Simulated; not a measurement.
# NBiCa3, r2SCAN: a self-consistent calculation at fixed positions

Program: an electronic-structure code (development build), plane waves with its own PAW datasets. The cell is strained, with displaced atoms. It was generated, and needn't be a real material.

## Input

Lengths are in Å, energies in eV and positions fractional. Keys for the starting density, mixing and convergence are left out.

```yaml
crystal:
  lattice:
    - [4.758829, -0.060637, -0.037721]
    - [-0.060637, 4.740869, 0.037512]
    - [-0.037721, 0.037512, 4.736737]
  atoms:
    - { symbol: "N", position: [0.496176, 0.498797, 0.510231] }
    - { symbol: Bi, position: [0.003113, 0.993508, 0.996905] }
    - { symbol: Ca, position: [0.995348, 0.502536, 0.502005] }
    - { symbol: Ca, position: [0.494136, 0.000932, 0.507648] }
    - { symbol: Ca, position: [0.493439, 0.49731, 0.991894] }
kpoints:
  mp_grid: { grid: [4, 4, 4], shift: [0.5, 0.5, 0.5] }
magnetization:
  spin_polarized: false
scf:
  occupations: { method: fermi_dirac }
  lower_state_search: "off"
hamiltonian:
  pseudopotentials: { kind: paw }
  xc: r2scan
basis:
  ecutwfc: 500
```

## Result

- Free energy: -18266.7641 eV per cell, -3653.3528 eV per atom (its zero depends on the PAW datasets)
- Energy extrapolated to zero smearing: -18266.7641 eV per cell
- Valence electrons: 50
- k-points at the start of the run: 32
- Spin: not polarised

Electrons near each atom are the smooth valence density's integral over a sphere (radii in Å: N 1.02, Bi 1.40, Ca 1.40). The spheres may overlap, only waves up to 11 Å⁻¹ are summed, and the values aren't ionic charges.

| Atom | Electrons |
|---|---|
| N 1 | 4.86 |
| Bi 2 | 13.11 |
| Ca 3 | 8.61 |
| Ca 4 | 8.61 |
| Ca 5 | 8.63 |

Long-wave Fourier components of the smooth valence density, as the integral over the cell of the density times exp(-iG·r), in electrons:

| h k l | d, Å | Re | Im |
|---|---|---|---|
| 1 0 0 | 4.757 | -0.69 | -0.71 |
| 0 1 0 | 4.739 | -0.72 | 0.39 |
| 0 0 1 | 4.736 | -0.70 | 1.37 |
| 1 -1 0 | 3.401 | 6.89 | -0.88 |
| 1 0 -1 | 3.383 | 6.81 | 0.33 |
| 0 1 1 | 3.376 | 6.83 | 0.05 |
| 1 0 1 | 3.330 | 6.74 | -0.89 |
| 0 1 -1 | 3.324 | 6.70 | 0.40 |
| 1 1 0 | 3.316 | 6.67 | 0.40 |
| 1 -1 -1 | 2.792 | 19.7 | -0.20 |
| 1 -1 1 | 2.734 | 19.3 | 0.40 |
| 1 1 1 | 2.716 | 19.2 | 0.87 |
| 1 1 -1 | 2.716 | 19.2 | 0.28 |
| 2 0 0 | 2.379 | 22.0 | 0.87 |

This state isn't known to be the ground state.
